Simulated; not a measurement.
# Si8Ce4Mn4, r2SCAN: a self-consistent calculation at fixed positions

Program: an electronic-structure code (development build), plane waves with its own PAW datasets. The cell is a slab in vacuum. It was generated, and needn't be a real material.

## Input

Lengths are in Å, energies in eV and positions fractional. Keys for the starting density, mixing and convergence are left out.

```yaml
crystal:
  lattice:
    - [3.915177, 0.0, 0.0]
    - [2.211808, 9.490575, 0.0]
    - [0.0, 0.0, 19.965309]
  atoms:
    - { symbol: Si, position: [0.420664, 0.105071, 0.030796] }
    - { symbol: Si, position: [0.34444, 0.283583, 0.222207] }
    - { symbol: Si, position: [0.430608, 0.074403, 0.153771] }
    - { symbol: Si, position: [0.338848, 0.215692, 0.32419] }
    - { symbol: Ce, position: [0.022858, 0.863981, 0.075149] }
    - { symbol: Ce, position: [0.97614, 0.063264, 0.267111] }
    - { symbol: Ce, position: [0.858211, 0.298263, 0.082744] }
    - { symbol: Ce, position: [0.688252, 0.492801, 0.280681] }
    - { symbol: Si, position: [0.197833, 0.522939, 0.16514] }
    - { symbol: Si, position: [0.148594, 0.713393, 0.344958] }
    - { symbol: Si, position: [0.685397, 0.635571, 0.021193] }
    - { symbol: Si, position: [0.50746, 0.865159, 0.196716] }
    - { symbol: Mn, position: [0.635062, 0.612287, 0.128858] }
    - { symbol: Mn, position: [0.490336, 0.843371, 0.316662] }
    - { symbol: Mn, position: [0.215591, 0.55578, 0.045404] }
    - { symbol: Mn, position: [0.156274, 0.718938, 0.242649] }
kpoints:
  mp_grid: { grid: [5, 2, 1], shift: [0.5, 0.0, 0.0] }
magnetization:
  spin_polarized: false
scf:
  occupations: { method: fermi_dirac }
  lower_state_search: standard
hamiltonian:
  pseudopotentials: { kind: paw }
  xc: r2scan
basis:
  ecutwfc: 500
```

## Result

- Free energy: -47082.5978 eV per cell, -2942.6624 eV per atom (its zero depends on the PAW datasets)
- Energy extrapolated to zero smearing: -47082.1890 eV per cell
- Valence electrons: 140
- k-points at the start of the run: 6
- Spin: not polarised

Electrons near each atom are the smooth valence density's integral over a sphere (radii in Å: Si 1.40, Ce 1.40, Mn 1.40). The spheres may overlap, only waves up to 11 Å⁻¹ are summed, and the values aren't ionic charges.

| Atom | Electrons |
|---|---|
| Si 1 | 3.25 |
| Si 2 | 3.71 |
| Si 3 | 3.69 |
| Si 4 | 3.54 |
| Ce 5 | 9.28 |
| Ce 6 | 9.56 |
| Ce 7 | 9.31 |
| Ce 8 | 9.34 |
| Si 9 | 3.85 |
| Si 10 | 3.87 |
| Si 11 | 3.94 |
| Si 12 | 3.73 |
| Mn 13 | 15.05 |
| Mn 14 | 14.73 |
| Mn 15 | 14.97 |
| Mn 16 | 15.01 |

Long-wave Fourier components of the smooth valence density, as the integral over the cell of the density times exp(-iG·r), in electrons:

| h k l | d, Å | Re | Im |
|---|---|---|---|
| 0 0 1 | 19.965 | 46.1 | -99.6 |
| 0 0 2 | 9.983 | -27.3 | -30.7 |
| 0 1 0 | 9.491 | -14.6 | 32.2 |
| 0 1 1 | 8.571 | 6.85 | 10.5 |
| 0 1 -1 | 8.571 | -43.1 | 0.59 |
| 0 1 2 | 6.878 | -8.56 | 6.19 |
| 0 1 -2 | 6.878 | -12.9 | -29.2 |
| 0 0 3 | 6.655 | 20.7 | -2.85 |
| 0 1 3 | 5.449 | 1.05 | 18.4 |
| 0 1 -3 | 5.449 | 8.45 | -7.18 |
| 0 0 4 | 4.991 | 11.5 | -44.5 |
| 0 2 0 | 4.745 | -2.18 | -13.3 |
| 0 2 1 | 4.617 | 1.43 | -8.95 |
| 0 2 -1 | 4.617 | 14.2 | -20.6 |

This state isn't known to be the ground state. Spin polarisation was switched off, and a magnetic state may lie much lower.
